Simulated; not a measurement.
# Ge2Ir2Ho2, r2SCAN: a self-consistent calculation at fixed positions

Program: an electronic-structure code (development build), plane waves with its own PAW datasets. The cell is a known structure type with other elements put in, then strained and with its atoms displaced. It was generated, and needn't be a real material.

## Input

Lengths are in Å, energies in eV and positions fractional. Keys for the starting density, mixing and convergence are left out.

```yaml
crystal:
  lattice:
    - [2.081196, 3.601865, 0.002286]
    - [-2.080797, 3.601634, 0.001694]
    - [0.000983, 0.003808, 6.894128]
  atoms:
    - { symbol: Ge, position: [0.327447, 0.324468, 0.843181] }
    - { symbol: Ge, position: [0.673837, 0.65607, 0.329966] }
    - { symbol: Ir, position: [0.356939, 0.315462, 0.250578] }
    - { symbol: Ir, position: [0.664614, 0.659661, 0.743926] }
    - { symbol: Ho, position: [0.008965, 0.995442, 0.037976] }
    - { symbol: Ho, position: [0.001881, 0.981969, 0.533829] }
kpoints:
  mp_grid: { grid: [5, 5, 3], shift: [0.0, 0.0, 0.5] }
magnetization:
  spin_polarized: false
scf:
  occupations: { method: gaussian, width: 0.0475 }
  lower_state_search: standard
hamiltonian:
  pseudopotentials: { kind: paw }
  xc: r2scan
basis:
  ecutwfc: 500
```

## Result

- Free energy: -55162.6386 eV per cell, -9193.7731 eV per atom (its zero depends on the PAW datasets)
- Energy extrapolated to zero smearing: -55162.6137 eV per cell
- Valence electrons: 104
- k-points at the start of the run: 38
- Spin: not polarised

Electrons near each atom are the smooth valence density's integral over a sphere (radii in Å: Ge 1.40, Ir 1.40, Ho 1.40). The spheres may overlap, only waves up to 11 Å⁻¹ are summed, and the values aren't ionic charges.

| Atom | Electrons |
|---|---|
| Ge 1 | 13.44 |
| Ge 2 | 13.51 |
| Ir 3 | 16.33 |
| Ir 4 | 16.29 |
| Ho 5 | 19.23 |
| Ho 6 | 19.21 |

Long-wave Fourier components of the smooth valence density, as its integral over the cell times exp(-iG·r), in electrons:

| h k l | d, Å | Re | Im |
|---|---|---|---|
| 0 0 1 | 6.894 | 0.16 | -1.05 |
| 1 0 0 | 3.604 | 7.17 | -0.09 |
| 0 1 0 | 3.604 | 8.56 | 0.64 |
| 1 1 0 | 3.602 | 8.24 | 0.36 |
| 0 0 2 | 3.447 | -5.66 | 4.72 |
| 1 0 1 | 3.195 | -2.64 | -9.16 |
| 0 1 1 | 3.194 | -3.76 | -11.2 |
| 1 1 1 | 3.194 | 3.27 | 6.52 |
| 0 1 -1 | 3.193 | 4.60 | -9.73 |
| 1 0 -1 | 3.193 | 2.16 | -11.1 |
| 1 1 -1 | 3.191 | -4.65 | 8.09 |
| 1 0 2 | 2.492 | 34.7 | -19.4 |
| 1 1 2 | 2.492 | 32.2 | -15.9 |
| 0 1 2 | 2.491 | 34.9 | -16.2 |

This state isn't known to be the ground state.
